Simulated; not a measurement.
# Li3Sn3Co3Cr3As3, r2SCAN: a self-consistent calculation at fixed positions

Program: an electronic-structure code (development build), plane waves with its own PAW datasets. The cell is a stack of two films. It was generated, and needn't be a real material.

## Input

Lengths are in Å, energies in eV and positions fractional. Keys for the starting density, mixing and convergence are left out.

```yaml
crystal:
  lattice:
    - [5.623643, 0.008596, -0.002508]
    - [0.005133, 3.362742, -0.00175]
    - [-0.005798, -0.006773, 12.92367]
  atoms:
    - { symbol: Li, position: [0.816861, 0.259104, 0.236123] }
    - { symbol: Li, position: [0.180355, 0.312403, 0.396085] }
    - { symbol: Sn, position: [0.694181, 0.739751, 0.388866] }
    - { symbol: Sn, position: [0.363685, 0.773468, 0.242366] }
    - { symbol: Li, position: [0.205353, 0.299577, 0.080015] }
    - { symbol: Sn, position: [0.697559, 0.783419, 0.077059] }
    - { symbol: Co, position: [0.683596, 0.882058, 0.553824] }
    - { symbol: Co, position: [0.16924, 0.87047, 0.778185] }
    - { symbol: Co, position: [0.611382, 0.86325, 0.906937] }
    - { symbol: Cr, position: [0.563666, 0.345098, 0.699385] }
    - { symbol: Cr, position: [0.988017, 0.322937, 0.62401] }
    - { symbol: Cr, position: [0.893931, 0.363613, 0.904362] }
    - { symbol: As, position: [0.290531, 0.419761, 0.901392] }
    - { symbol: As, position: [0.335822, 0.88791, 0.608913] }
    - { symbol: As, position: [0.840778, 0.870231, 0.751887] }
kpoints:
  mp_grid: { grid: [3, 5, 2], shift: [0.5, 0.0, 0.0] }
magnetization:
  spin_polarized: false
scf:
  occupations: { method: fermi_dirac }
  lower_state_search: "off"
hamiltonian:
  pseudopotentials: { kind: paw }
  xc: r2scan
basis:
  ecutwfc: 500
```

## Result

- Free energy: -58861.9904 eV per cell, -3924.1327 eV per atom (its zero depends on the PAW datasets)
- Energy extrapolated to zero smearing: -58861.7517 eV per cell
- Valence electrons: 189
- k-points at the start of the run: 16
- Spin: not polarised

Electrons near each atom are the smooth valence density's integral over a sphere (radii in Å: Li 1.40, Sn 1.40, Co 1.39, Cr 1.40, As 1.40). The spheres may overlap, only waves up to 11 Å⁻¹ are summed, and the values aren't ionic charges.

| Atom | Electrons |
|---|---|
| Li 1 | 2.85 |
| Li 2 | 2.52 |
| Sn 3 | 12.56 |
| Sn 4 | 12.39 |
| Li 5 | 2.76 |
| Sn 6 | 12.45 |
| Co 7 | 17.33 |
| Co 8 | 17.71 |
| Co 9 | 17.27 |
| Cr 10 | 13.73 |
| Cr 11 | 13.47 |
| Cr 12 | 13.64 |
| As 13 | 14.49 |
| As 14 | 14.72 |
| As 15 | 15.44 |

Long-wave Fourier components of the smooth valence density, as its integral over the cell times exp(-iG·r), in electrons:

| h k l | d, Å | Re | Im |
|---|---|---|---|
| 0 0 1 | 12.924 | 1.88 | 59.3 |
| 0 0 2 | 6.462 | -11.8 | 2.26 |
| 1 0 0 | 5.624 | -15.7 | 21.9 |
| 1 0 -1 | 5.158 | 1.77 | -16.7 |
| 1 0 1 | 5.155 | 2.26 | 8.67 |
| 0 0 3 | 4.308 | 3.92 | 25.9 |
| 1 0 -2 | 4.244 | -8.72 | 17.7 |
| 1 0 2 | 4.240 | -8.83 | 23.0 |
| 1 0 -3 | 3.421 | -15.5 | 17.8 |
| 1 0 3 | 3.418 | 7.54 | -10.7 |
| 0 1 0 | 3.363 | 18.4 | 34.5 |
| 0 1 -1 | 3.255 | -18.2 | -15.1 |
| 0 1 1 | 3.253 | -6.82 | 6.79 |
| 0 0 4 | 3.231 | -21.3 | 2.20 |

This state isn't known to be the ground state.
